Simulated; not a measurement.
# CdN2Br2, a composed functional: a self-consistent calculation at fixed positions

Program: an electronic-structure code (development build), plane waves with its own PAW datasets. The cell is disordered. It was generated, and needn't be a real material.

## Input

Lengths are in Å, energies in eV and positions fractional. Keys for the starting density, mixing and convergence are left out.

```yaml
crystal:
  lattice:
    - [5.087006, -0.028783, 0.256538]
    - [0.670188, 5.797547, -0.63479]
    - [-1.035045, 0.154894, 5.706325]
  atoms:
    - { symbol: Cd, position: [0.930203, 0.419797, 0.046039] }
    - { symbol: "N", position: [0.360403, 0.064689, 0.699223] }
    - { symbol: "N", position: [0.290002, 0.931891, 0.112361] }
    - { symbol: Br, position: [0.488941, 0.503179, 0.504634] }
    - { symbol: Br, position: [0.830482, 0.960645, 0.411299] }
kpoints:
  mp_grid: { grid: [4, 3, 3], shift: [0.0, 0.0, 0.0] }
magnetization:
  spin_polarized: false
scf:
  occupations: { method: fermi_dirac }
  lower_state_search: "off"
hamiltonian:
  pseudopotentials: { kind: paw }
  xc: { exchange: slater, correlation: pbe }
basis:
  ecutwfc: 420
```

## Result

- Free energy: -14089.9367 eV per cell, -2817.9873 eV per atom (its zero depends on the PAW datasets)
- Energy extrapolated to zero smearing: -14089.8192 eV per cell
- Valence electrons: 44
- k-points at the start of the run: 19
- Spin: not polarised

Electrons near each atom are the smooth valence density's integral over a sphere (radii in Å: Cd 1.40, N 1.02, Br 1.40). The spheres may overlap, only waves up to 11 Å⁻¹ are summed, and the values aren't ionic charges.

| Atom | Electrons |
|---|---|
| Cd 1 | 18.28 |
| N 2 | 3.94 |
| N 3 | 3.96 |
| Br 4 | 5.74 |
| Br 5 | 5.66 |

Long-wave Fourier components of the smooth valence density, as its integral over the cell times exp(-iG·r), in electrons:

| h k l | d, Å | Re | Im |
|---|---|---|---|
| 0 1 0 | 5.817 | -7.40 | -6.91 |
| 0 0 1 | 5.731 | 8.58 | -6.38 |
| 1 0 0 | 5.030 | 8.86 | 3.78 |
| 0 1 -1 | 4.275 | -11.8 | -9.34 |
| 1 0 -1 | 4.027 | 11.8 | 8.53 |
| 1 1 0 | 3.989 | -6.63 | -13.9 |
| 0 1 1 | 3.913 | -9.77 | -3.66 |
| 1 -1 0 | 3.644 | -11.9 | -2.28 |
| 1 0 1 | 3.574 | 18.8 | -4.67 |
| 1 1 -1 | 3.542 | -8.91 | -15.4 |
| 1 -1 -1 | 3.119 | -21.6 | -5.49 |
| 1 1 1 | 3.059 | -12.1 | -15.9 |
| 1 -1 1 | 3.032 | -16.0 | 1.35 |
| 0 2 0 | 2.908 | 15.8 | 12.3 |

This state isn't known to be the ground state.
